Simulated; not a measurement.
# Ce4Se3O4, a composed functional: a self-consistent calculation at fixed positions

Program: an electronic-structure code (development build), plane waves with its own PAW datasets. The cell is disordered. It was generated, and needn't be a real material.

## Input

Lengths are in Å, energies in eV and positions fractional. Keys for the starting density, mixing and convergence are left out.

```yaml
crystal:
  lattice:
    - [5.598393, -1.453464, 0.019829]
    - [-0.039461, 6.836129, 1.096723]
    - [0.419085, -1.221586, 5.871995]
  atoms:
    - { symbol: Ce, position: [0.975441, 0.971387, 0.653609] }
    - { symbol: Ce, position: [0.76715, 0.328968, 0.946475] }
    - { symbol: Ce, position: [0.222018, 0.32439, 0.248844] }
    - { symbol: Ce, position: [0.275434, 0.833972, 0.192645] }
    - { symbol: Se, position: [0.354141, 0.345827, 0.709491] }
    - { symbol: Se, position: [0.65641, 0.703453, 0.954036] }
    - { symbol: Se, position: [0.482859, 0.010589, 0.672007] }
    - { symbol: O, position: [0.532274, 0.648866, 0.629341] }
    - { symbol: O, position: [0.615809, 0.607297, 0.290701] }
    - { symbol: O, position: [0.938266, 0.554571, 0.421003] }
    - { symbol: O, position: [0.718185, 0.085044, 0.365871] }
kpoints:
  mp_grid: { grid: [3, 3, 3], shift: [0.5, 0.0, 0.5] }
magnetization:
  spin_polarized: false
scf:
  occupations: { method: fermi_dirac }
  lower_state_search: standard
hamiltonian:
  pseudopotentials: { kind: paw }
  xc: { exchange: r2scan, correlation: pbesol }
basis:
  ecutwfc: 500
```

## Result

- Free energy: -45129.0724 eV per cell, -4102.6429 eV per atom (its zero depends on the PAW datasets)
- Energy extrapolated to zero smearing: -45128.7092 eV per cell
- Valence electrons: 120
- k-points at the start of the run: 14
- Spin: not polarised

Electrons near each atom are the smooth valence density's integral over a sphere (radii in Å: Ce 1.40, Se 1.40, O 0.95). The spheres may overlap, only waves up to 11 Å⁻¹ are summed, and the values aren't ionic charges.

| Atom | Electrons |
|---|---|
| Ce 1 | 9.37 |
| Ce 2 | 9.32 |
| Ce 3 | 9.31 |
| Ce 4 | 9.26 |
| Se 5 | 15.16 |
| Se 6 | 15.27 |
| Se 7 | 15.17 |
| O 8 | 5.49 |
| O 9 | 5.47 |
| O 10 | 5.45 |
| O 11 | 5.52 |

Long-wave Fourier components of the smooth valence density, as its integral over the cell times exp(-iG·r), in electrons:

| h k l | d, Å | Re | Im |
|---|---|---|---|
| 0 1 0 | 6.697 | -0.86 | 1.15 |
| 0 0 1 | 5.967 | -4.15 | 15.1 |
| 1 0 0 | 5.559 | -26.3 | 4.29 |
| 1 -1 0 | 4.924 | 14.5 | 3.31 |
| 0 1 -1 | 4.491 | -16.6 | -1.80 |
| 0 1 1 | 4.420 | -2.33 | 15.7 |
| 1 0 1 | 4.320 | -3.05 | -6.45 |
| 1 -1 1 | 4.027 | 7.18 | 10.9 |
| 1 0 -1 | 3.854 | -1.46 | 26.1 |
| 1 1 0 | 3.833 | -14.6 | -7.12 |
| 1 -1 -1 | 3.603 | 2.51 | -9.89 |
| 0 2 0 | 3.349 | -0.19 | 1.67 |
| 1 1 1 | 3.332 | -4.32 | -21.9 |
| 1 -2 0 | 3.249 | -21.9 | -4.81 |

This state isn't known to be the ground state.
